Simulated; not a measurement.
# ReSb, r2SCAN: a self-consistent calculation at fixed positions

Program: an electronic-structure code (development build), plane waves with its own PAW datasets. The cell is a known structure type with other elements put in, then strained and with its atoms displaced. It was generated, and needn't be a real material.

## Input

Lengths are in Å, energies in eV and positions fractional. Keys for the starting density, mixing and convergence are left out.

```yaml
crystal:
  lattice:
    - [0.015139, 2.747556, 2.75774]
    - [2.80047, -0.002538, 2.775417]
    - [2.7967, 2.761463, 0.001232]
  atoms:
    - { symbol: Re, position: [0.534506, 0.41934, 0.562939] }
    - { symbol: Sb, position: [0.976473, 0.001069, 0.921123] }
kpoints:
  mp_grid: { grid: [6, 6, 6], shift: [0.0, 0.0, 0.0] }
magnetization:
  spin_polarized: false
scf:
  occupations: { method: fermi_dirac }
  lower_state_search: "off"
hamiltonian:
  pseudopotentials: { kind: paw }
  xc: r2scan
basis:
  ecutwfc: 500
```

## Result

- Free energy: -17375.7788 eV per cell, -8687.8894 eV per atom (its zero depends on the PAW datasets)
- Energy extrapolated to zero smearing: -17375.7349 eV per cell
- Valence electrons: 30
- k-points at the start of the run: 112
- Spin: not polarised

Electrons near each atom are the smooth valence density's integral over a sphere (radii in Å: Re 1.40, Sb 1.40). The spheres may overlap, only waves up to 11 Å⁻¹ are summed, and the values aren't ionic charges.

| Atom | Electrons |
|---|---|
| Re 1 | 13.88 |
| Sb 2 | 13.65 |

Long-wave Fourier components of the smooth valence density, as its integral over the cell times exp(-iG·r), in electrons:

| h k l | d, Å | Re | Im |
|---|---|---|---|
| 0 1 0 | 3.209 | 1.64 | -4.45 |
| 1 1 1 | 3.205 | -1.30 | 6.62 |
| 0 0 1 | 3.203 | 0.07 | 8.02 |
| 1 0 0 | 3.182 | 0.61 | 3.33 |
| 0 1 1 | 2.791 | 14.9 | 4.73 |
| 1 1 0 | 2.766 | 15.4 | 3.33 |
| 1 0 1 | 2.756 | 12.5 | 0.57 |
| 1 2 1 | 1.971 | 8.80 | 5.16 |
| 1 1 2 | 1.965 | 6.32 | 3.03 |
| 0 1 -1 | 1.958 | 7.69 | 0.71 |
| 1 0 -1 | 1.958 | 9.79 | -1.16 |
| 1 -1 0 | 1.957 | 8.83 | -1.99 |
| 2 1 1 | 1.946 | 8.06 | 2.61 |
| 1 2 2 | 1.684 | -1.24 | 4.23 |

This state isn't known to be the ground state.
